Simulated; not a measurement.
# Bi2IClO2, r2SCAN: a self-consistent calculation at fixed positions

Program: an electronic-structure code (development build), plane waves with its own PAW datasets. The cell is a crystal's, with a point defect. It was generated, and needn't be a real material.

## Input

Lengths are in Å, energies in eV and positions fractional. Keys for the starting density, mixing and convergence are left out.

```yaml
crystal:
  lattice:
    - [4.13672, 0.010089, -0.014358]
    - [0.010089, 4.127083, 0.00379]
    - [-0.027155, 0.007168, 7.814419]
  atoms:
    - { symbol: Bi, position: [0.280239, 0.296954, 0.253366] }
    - { symbol: Bi, position: [0.862061, 0.710248, 0.649808] }
    - { symbol: I, position: [0.757643, 0.741546, 0.142943] }
    - { symbol: Cl, position: [0.293649, 0.3054, 0.888457] }
    - { symbol: O, position: [0.706191, 0.316519, 0.485774] }
    - { symbol: O, position: [0.210661, 0.718451, 0.547346] }
kpoints:
  mp_grid: { grid: [4, 4, 3], shift: [0.5, 0.5, 0.0] }
magnetization:
  spin_polarized: false
scf:
  occupations: { method: gaussian, width: 0.0505 }
  lower_state_search: "off"
hamiltonian:
  pseudopotentials: { kind: paw }
  xc: r2scan
basis:
  ecutwfc: 500
```

## Result

- Free energy: -34567.0660 eV per cell, -5761.1777 eV per atom (its zero depends on the PAW datasets)
- Energy extrapolated to zero smearing: -34567.0660 eV per cell
- Valence electrons: 66
- k-points at the start of the run: 24
- Spin: not polarised

Electrons near each atom are the smooth valence density's integral over a sphere (radii in Å: Bi 1.40, I 1.40, Cl 1.28, O 0.95). The spheres may overlap, only waves up to 11 Å⁻¹ are summed, and the values aren't ionic charges.

| Atom | Electrons |
|---|---|
| Bi 1 | 12.54 |
| Bi 2 | 13.63 |
| I 3 | 15.18 |
| Cl 4 | 6.21 |
| O 5 | 5.56 |
| O 6 | 5.98 |

Long-wave Fourier components of the smooth valence density, as its integral over the cell times exp(-iG·r), in electrons:

| h k l | d, Å | Re | Im |
|---|---|---|---|
| 0 0 1 | 7.814 | -5.00 | -9.22 |
| 1 0 0 | 4.137 | 3.68 | 5.64 |
| 0 1 0 | 4.127 | -11.0 | 8.46 |
| 0 0 2 | 3.907 | -5.35 | -18.0 |
| 1 0 -1 | 3.667 | -2.67 | -5.89 |
| 0 1 1 | 3.652 | -3.53 | -0.89 |
| 0 1 -1 | 3.647 | 9.16 | -1.47 |
| 1 0 1 | 3.646 | -5.01 | 5.65 |
| 1 1 0 | 2.929 | -17.9 | 10.0 |
| 1 -1 0 | 2.914 | 17.3 | -9.15 |
| 1 0 -2 | 2.850 | -15.5 | 9.80 |
| 0 1 2 | 2.840 | 22.7 | 2.84 |
| 0 1 -2 | 2.835 | -22.4 | 0.42 |
| 1 0 2 | 2.831 | 14.3 | -3.41 |

This state isn't known to be the ground state.
